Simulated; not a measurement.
# Tm4Si4Al2, PBE: a self-consistent calculation at fixed positions

Program: an electronic-structure code (development build), plane waves with its own PAW datasets. The cell is a crystal's, with a point defect. It was generated, and needn't be a real material.

## Input

Lengths are in Å, energies in eV and positions fractional. Keys for the starting density, mixing and convergence are left out.

```yaml
crystal:
  lattice:
    - [-0.009009, 5.873766, 4.084174]
    - [4.318495, -2.935643, 2.030741]
    - [4.303043, 2.91762, -2.023906]
  atoms:
    - { symbol: Tm, position: [0.19682, 0.97312, 0.463883] }
    - { symbol: Tm, position: [0.749663, 0.433661, 0.981131] }
    - { symbol: Tm, position: [0.268946, 0.531482, 0.019479] }
    - { symbol: Tm, position: [0.732919, 0.988891, 0.544763] }
    - { symbol: Si, position: [0.387889, 0.130489, 0.85595] }
    - { symbol: Al, position: [0.905688, 0.605604, 0.411174] }
    - { symbol: Si, position: [0.104019, 0.360891, 0.591057] }
    - { symbol: Si, position: [0.642163, 0.905762, 0.110941] }
    - { symbol: Si, position: [0.978072, 0.970765, 0.010303] }
    - { symbol: Al, position: [0.486411, 0.489391, 0.483927] }
kpoints:
  mp_grid: { grid: [3, 4, 4], shift: [0.5, 0.0, 0.0] }
magnetization:
  spin_polarized: false
scf:
  occupations: { method: fermi_dirac }
  lower_state_search: "off"
hamiltonian:
  pseudopotentials: { kind: paw }
  xc: pbe
basis:
  ecutwfc: 420
```

## Result

- Free energy: -55266.9616 eV per cell, -5526.6962 eV per atom (its zero depends on the PAW datasets)
- Energy extrapolated to zero smearing: -55266.2381 eV per cell
- Valence electrons: 114
- k-points at the start of the run: 26
- Spin: not polarised

Electrons near each atom are the smooth valence density's integral over a sphere (radii in Å: Tm 1.40, Si 1.40, Al 1.40). The spheres may overlap, only waves up to 11 Å⁻¹ are summed, and the values aren't ionic charges.

| Atom | Electrons |
|---|---|
| Tm 1 | 21.01 |
| Tm 2 | 20.94 |
| Tm 3 | 20.91 |
| Tm 4 | 20.98 |
| Si 5 | 3.31 |
| Al 6 | 2.35 |
| Si 7 | 3.49 |
| Si 8 | 3.50 |
| Si 9 | 3.38 |
| Al 10 | 2.21 |

Long-wave Fourier components of the smooth valence density, as its integral over the cell times exp(-iG·r), in electrons:

| h k l | d, Å | Re | Im |
|---|---|---|---|
| 1 0 0 | 6.702 | 2.96 | 1.20 |
| 0 1 0 | 5.285 | 3.54 | -0.48 |
| 0 0 1 | 5.266 | 1.72 | 1.50 |
| 1 -1 0 | 4.858 | -3.61 | 2.66 |
| 1 0 1 | 4.839 | -18.0 | -0.89 |
| 0 1 1 | 4.311 | -57.9 | -6.01 |
| 1 1 0 | 3.682 | 14.3 | 3.79 |
| 1 0 -1 | 3.678 | 3.22 | 2.28 |
| 1 -1 -1 | 3.627 | -5.97 | 2.52 |
| 1 1 1 | 3.624 | 4.02 | -3.23 |
| 1 -1 1 | 3.517 | -13.1 | -0.59 |
| 2 0 0 | 3.351 | -59.7 | -10.2 |
| 0 1 -1 | 3.335 | -62.1 | -7.40 |
| 2 -1 0 | 3.271 | 0.58 | -17.0 |

This state isn't known to be the ground state.
